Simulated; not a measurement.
# Cs4Sn2As4, a composed functional: a self-consistent calculation at fixed positions

Program: an electronic-structure code (development build), plane waves with its own PAW datasets. The cell is strained, with displaced atoms. It was generated, and needn't be a real material.

## Input

Lengths are in Å, energies in eV and positions fractional. Keys for the starting density, mixing and convergence are left out.

```yaml
crystal:
  lattice:
    - [-0.170082, 0.079362, 6.621941]
    - [7.153052, -3.846715, 3.08757]
    - [7.314026, 3.829453, -3.446105]
  atoms:
    - { symbol: Cs, position: [0.352472, 0.011989, 0.689656] }
    - { symbol: Cs, position: [0.658624, 0.000292, 0.320252] }
    - { symbol: Cs, position: [0.187781, 0.700761, 0.003995] }
    - { symbol: Cs, position: [0.854832, 0.278999, 0.996218] }
    - { symbol: Sn, position: [0.274171, 0.458269, 0.528196] }
    - { symbol: Sn, position: [0.773971, 0.500318, 0.504238] }
    - { symbol: As, position: [0.300222, 0.787535, 0.408104] }
    - { symbol: As, position: [0.651971, 0.230631, 0.56945] }
    - { symbol: As, position: [0.222801, 0.42218, 0.785416] }
    - { symbol: As, position: [0.780009, 0.594331, 0.214866] }
kpoints:
  mp_grid: { grid: [2, 2, 2], shift: [0, 0, 0] }
magnetization:
  spin_polarized: false
scf:
  occupations: { method: cold, width: 0.0142 }
hamiltonian:
  pseudopotentials: { kind: paw }
  xc: { preset: r2scan0, exx: 0.27 }
basis:
  ecutwfc: 500
```

## Result

The hybrid ran on the mesh above. Its free energy and density were then corrected to a 4×3×3 mesh, by adding the change that an r2SCAN run showed between the two meshes.

- Free energy: -54280.8995 eV per cell, -5428.0899 eV per atom (its zero depends on the PAW datasets)
- Valence electrons: 124
- k-points at the start of the run: 8
- Spin: not polarised

Electrons near each atom are the smooth valence density's integral over a sphere (radii in Å: Cs 1.40, Sn 1.40, As 1.40). The spheres may overlap, only waves up to 11 Å⁻¹ are summed, and the values aren't ionic charges.

| Atom | Electrons |
|---|---|
| Cs 1 | 6.70 |
| Cs 2 | 6.69 |
| Cs 3 | 6.70 |
| Cs 4 | 6.70 |
| Sn 5 | 12.44 |
| Sn 6 | 12.30 |
| As 7 | 13.99 |
| As 8 | 14.22 |
| As 9 | 14.21 |
| As 10 | 14.13 |

Long-wave Fourier components of the smooth valence density, as its integral over the cell times exp(-iG·r), in electrons:

| h k l | d, Å | Re | Im |
|---|---|---|---|
| 0 1 1 | 7.226 | 34.4 | 0.47 |
| 0 1 0 | 6.837 | -32.4 | -2.87 |
| 0 0 1 | 6.829 | -34.1 | 0.86 |
| 1 0 -1 | 6.133 | -4.45 | 1.21 |
| 1 1 0 | 5.903 | 2.20 | 3.05 |
| 1 0 0 | 5.091 | -7.86 | -2.34 |
| 1 1 -1 | 4.975 | 11.6 | -1.08 |
| 1 -1 -1 | 4.242 | 25.3 | 5.23 |
| 1 0 -2 | 4.171 | -20.5 | -0.44 |
| 0 2 1 | 4.095 | -25.2 | -3.01 |
| 0 1 2 | 4.089 | -22.2 | -0.72 |
| 1 1 1 | 4.086 | -27.3 | -4.17 |
| 1 2 0 | 4.029 | 31.4 | -0.55 |
| 1 -1 -2 | 3.991 | -4.21 | 1.96 |

This state isn't known to be the ground state.
